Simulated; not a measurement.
# Sm2Ca6, r2SCAN: a self-consistent calculation at fixed positions

Program: an electronic-structure code (development build), plane waves with its own PAW datasets. The cell is a stack of two films. It was generated, and needn't be a real material.

## Input

Lengths are in Å, energies in eV and positions fractional. Keys for the starting density, mixing and convergence are left out.

```yaml
crystal:
  lattice:
    - [6.206647, -0.157517, 0.003027]
    - [-0.09729, 3.959455, 0.055878]
    - [0.007176, 0.214505, 14.646428]
  atoms:
    - { symbol: Sm, position: [0.307754, 0.478756, 0.129923] }
    - { symbol: Sm, position: [0.812362, 0.945675, 0.069382] }
    - { symbol: Ca, position: [0.581643, 0.979267, 0.294858] }
    - { symbol: Ca, position: [0.580276, 0.460295, 0.555209] }
    - { symbol: Ca, position: [0.571989, 0.979873, 0.823524] }
    - { symbol: Ca, position: [0.087948, 0.456916, 0.379497] }
    - { symbol: Ca, position: [0.077776, 0.977963, 0.646237] }
    - { symbol: Ca, position: [0.088481, 0.469894, 0.909582] }
kpoints:
  mp_grid: { grid: [3, 5, 2], shift: [0.0, 0.5, 0.5] }
magnetization:
  spin_polarized: false
scf:
  occupations: { method: fermi_dirac }
  lower_state_search: standard
hamiltonian:
  pseudopotentials: { kind: paw }
  xc: r2scan
basis:
  ecutwfc: 500
```

## Result

- Free energy: -27434.7714 eV per cell, -3429.3464 eV per atom (its zero depends on the PAW datasets)
- Energy extrapolated to zero smearing: -27434.5078 eV per cell
- Valence electrons: 92
- k-points at the start of the run: 15
- Spin: not polarised

Electrons near each atom are the smooth valence density's integral over a sphere (radii in Å: Sm 1.40, Ca 1.40). The spheres may overlap, only waves up to 11 Å⁻¹ are summed, and the values aren't ionic charges.

| Atom | Electrons |
|---|---|
| Sm 1 | 13.66 |
| Sm 2 | 13.66 |
| Ca 3 | 8.35 |
| Ca 4 | 8.27 |
| Ca 5 | 8.27 |
| Ca 6 | 8.28 |
| Ca 7 | 8.27 |
| Ca 8 | 8.36 |

Long-wave Fourier components of the smooth valence density, as its integral over the cell times exp(-iG·r), in electrons:

| h k l | d, Å | Re | Im |
|---|---|---|---|
| 0 0 1 | 14.642 | 12.5 | -8.94 |
| 0 0 2 | 7.321 | 4.12 | -10.5 |
| 1 0 0 | 6.201 | -0.16 | -1.08 |
| 1 0 1 | 5.714 | 1.13 | 4.96 |
| 1 0 -1 | 5.706 | 5.28 | -2.63 |
| 0 0 3 | 4.881 | -0.89 | -4.76 |
| 1 0 2 | 4.737 | 8.20 | 6.38 |
| 1 0 -2 | 4.727 | 9.88 | 2.72 |
| 0 1 0 | 3.954 | -0.14 | 0.10 |
| 0 1 1 | 3.846 | 3.93 | 10.3 |
| 1 0 3 | 3.839 | 17.2 | -2.33 |
| 1 0 -3 | 3.831 | 15.8 | 9.09 |
| 0 1 -1 | 3.790 | 4.21 | -3.24 |
| 0 0 4 | 3.660 | -25.4 | -17.9 |

This state isn't known to be the ground state.
